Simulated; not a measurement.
# CoCl3Cs, LDA +U: a self-consistent calculation at fixed positions

Program: an electronic-structure code (development build), plane waves with its own PAW datasets. The cell is a known structure type with other elements put in, at an estimated volume. It was generated, and needn't be a real material.

## Input

Lengths are in Å, energies in eV and positions fractional. Keys for the starting density, mixing and convergence are left out.

```yaml
crystal:
  lattice:
    - [4.865877, 0.0, 0.0]
    - [0.0, 4.865877, 0.0]
    - [0.0, 0.0, 4.865877]
  atoms:
    - { symbol: Co, position: [0.0, 0.0, 0.0], spin: 3.0 }
    - { symbol: Cl, position: [0.5, 0.0, 0.0] }
    - { symbol: Cl, position: [0.0, 0.5, 0.0] }
    - { symbol: Cl, position: [0.0, 0.0, 0.5] }
    - { symbol: Cs, position: [0.5, 0.5, 0.5] }
kpoints:
  mp_grid: { grid: [4, 4, 4], shift: [0.5, 0.5, 0.5] }
magnetization:
  spin_polarized: true
scf:
  occupations: { method: gaussian, width: 0.013 }
hamiltonian:
  pseudopotentials: { kind: paw }
  xc: lda
  hubbard:
    projectors: all-electron-ortho-atomic
    sites: [{ species: Co, l: d, u_eff: 2.19 }]
basis:
  ecutwfc: 420
```

## Result

- Free energy: -13704.4891 eV per cell, -2740.8978 eV per atom (its zero depends on the PAW datasets)
- Energy extrapolated to zero smearing: -13704.4891 eV per cell
- Valence electrons: 47
- k-points at the start of the run: 32 (the crystal's symmetry wasn't imposed)
- Spin: collinear
- Total spin moment of the cell: about 3.0 μB

Electrons near each atom are the smooth valence density's integral over a sphere (radii in Å: Co 1.39, Cl 1.28, Cs 1.40). The spheres may overlap, only waves up to 11 Å⁻¹ are summed, and the values aren't ionic charges. The spin moments are the program's own, from other spheres that don't overlap.

| Atom | Electrons | Spin moment, μB |
|---|---|---|
| Co 1 | 16.14 | 2.56 |
| Cl 2 | 6.24 | 0.10 |
| Cl 3 | 6.24 | 0.10 |
| Cl 4 | 6.24 | 0.10 |
| Cs 5 | 6.71 | 0.00 |

Eigenvalues of the Hubbard occupation matrices (spin up; spin down):

- Co 1 3d: 0.99 0.99 1.00 1.00 1.00; 0.09 0.17 0.17 0.99 0.99

Long-wave Fourier components of the smooth valence density, as the integral over the cell of the density times exp(-iG·r), in electrons:

| h k l | d, Å | Re | Im |
|---|---|---|---|
| 0 0 1 | 4.866 | 14.4 | 0.00 |
| 0 1 0 | 4.866 | 14.4 | 0.00 |
| 1 0 0 | 4.866 | 14.4 | 0.00 |
| 0 1 1 | 3.441 | 12.8 | 0.00 |
| 0 1 -1 | 3.441 | 12.8 | 0.00 |
| 1 0 1 | 3.441 | 12.8 | 0.00 |
| 1 0 -1 | 3.441 | 12.8 | 0.00 |
| 1 1 0 | 3.441 | 12.8 | 0.00 |
| 1 -1 0 | 3.441 | 12.8 | 0.00 |
| 1 1 1 | 2.809 | -0.06 | 0.00 |
| 1 1 -1 | 2.809 | -0.09 | 0.00 |
| 1 -1 1 | 2.809 | -0.09 | 0.00 |
| 1 -1 -1 | 2.809 | -0.09 | 0.00 |
| 0 0 2 | 2.433 | 19.9 | 0.00 |

This state isn't known to be the ground state.
